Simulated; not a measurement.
# K2FeS2, r2SCAN: a self-consistent calculation at fixed positions

Program: an electronic-structure code (development build), plane waves with its own PAW datasets. The cell is a known structure type with other elements put in, at an estimated volume. It was generated, and needn't be a real material.

## Input

Lengths are in Å, energies in eV and positions fractional. Keys for the starting density, mixing and convergence are left out.

```yaml
crystal:
  lattice:
    - [0.0, 0.0, 3.605033]
    - [4.704619, -3.554824, 1.802517]
    - [4.704619, 3.554824, -1.802517]
  atoms:
    - { symbol: K, position: [0.5, 0.692, 0.692] }
    - { symbol: K, position: [0.5, 0.308, 0.308] }
    - { symbol: Fe, position: [0.0, 0.0, 0.0] }
    - { symbol: S, position: [0.716, 0.784, 0.216] }
    - { symbol: S, position: [0.284, 0.216, 0.784] }
kpoints:
  mp_grid: { grid: [6, 3, 3], shift: [0.0, 0.5, 0.5] }
magnetization:
  spin_polarized: false
scf:
  occupations: { method: fermi_dirac }
  lower_state_search: "off"
hamiltonian:
  pseudopotentials: { kind: paw }
  xc: r2scan
basis:
  ecutwfc: 500
```

## Result

- Free energy: -9385.7059 eV per cell, -1877.1412 eV per atom (its zero depends on the PAW datasets)
- Energy extrapolated to zero smearing: -9385.6311 eV per cell
- Valence electrons: 46
- k-points at the start of the run: 20
- Spin: not polarised

Electrons near each atom are the smooth valence density's integral over a sphere (radii in Å: K 1.40, Fe 1.40, S 1.32). The spheres may overlap, only waves up to 11 Å⁻¹ are summed, and the values aren't ionic charges.

| Atom | Electrons |
|---|---|
| K 1 | 7.85 |
| K 2 | 7.85 |
| Fe 3 | 15.58 |
| S 4 | 5.35 |
| S 5 | 5.35 |

Long-wave Fourier components of the smooth valence density, as the integral over the cell of the density times exp(-iG·r), in electrons:

| h k l | d, Å | Re | Im |
|---|---|---|---|
| 0 0 1 | 5.672 | 11.2 | 0.00 |
| 0 1 0 | 5.672 | 11.2 | 0.00 |
| 0 1 1 | 4.705 | 12.5 | 0.00 |
| 0 1 -1 | 3.555 | 17.7 | 0.00 |
| 1 0 -1 | 3.366 | 9.67 | 0.00 |
| 1 1 0 | 3.366 | 9.67 | 0.00 |
| 1 0 0 | 3.215 | -0.08 | 0.00 |
| 1 1 -1 | 3.215 | -0.08 | 0.00 |
| 0 1 2 | 2.870 | 20.6 | 0.00 |
| 0 2 1 | 2.870 | 20.6 | 0.00 |
| 0 0 2 | 2.836 | -0.41 | 0.00 |
| 0 2 0 | 2.836 | -0.41 | 0.00 |
| 1 0 -2 | 2.655 | 16.5 | 0.00 |
| 1 1 1 | 2.655 | 16.5 | 0.00 |

This state isn't known to be the ground state. Spin polarisation was switched off, and a magnetic state may lie much lower.
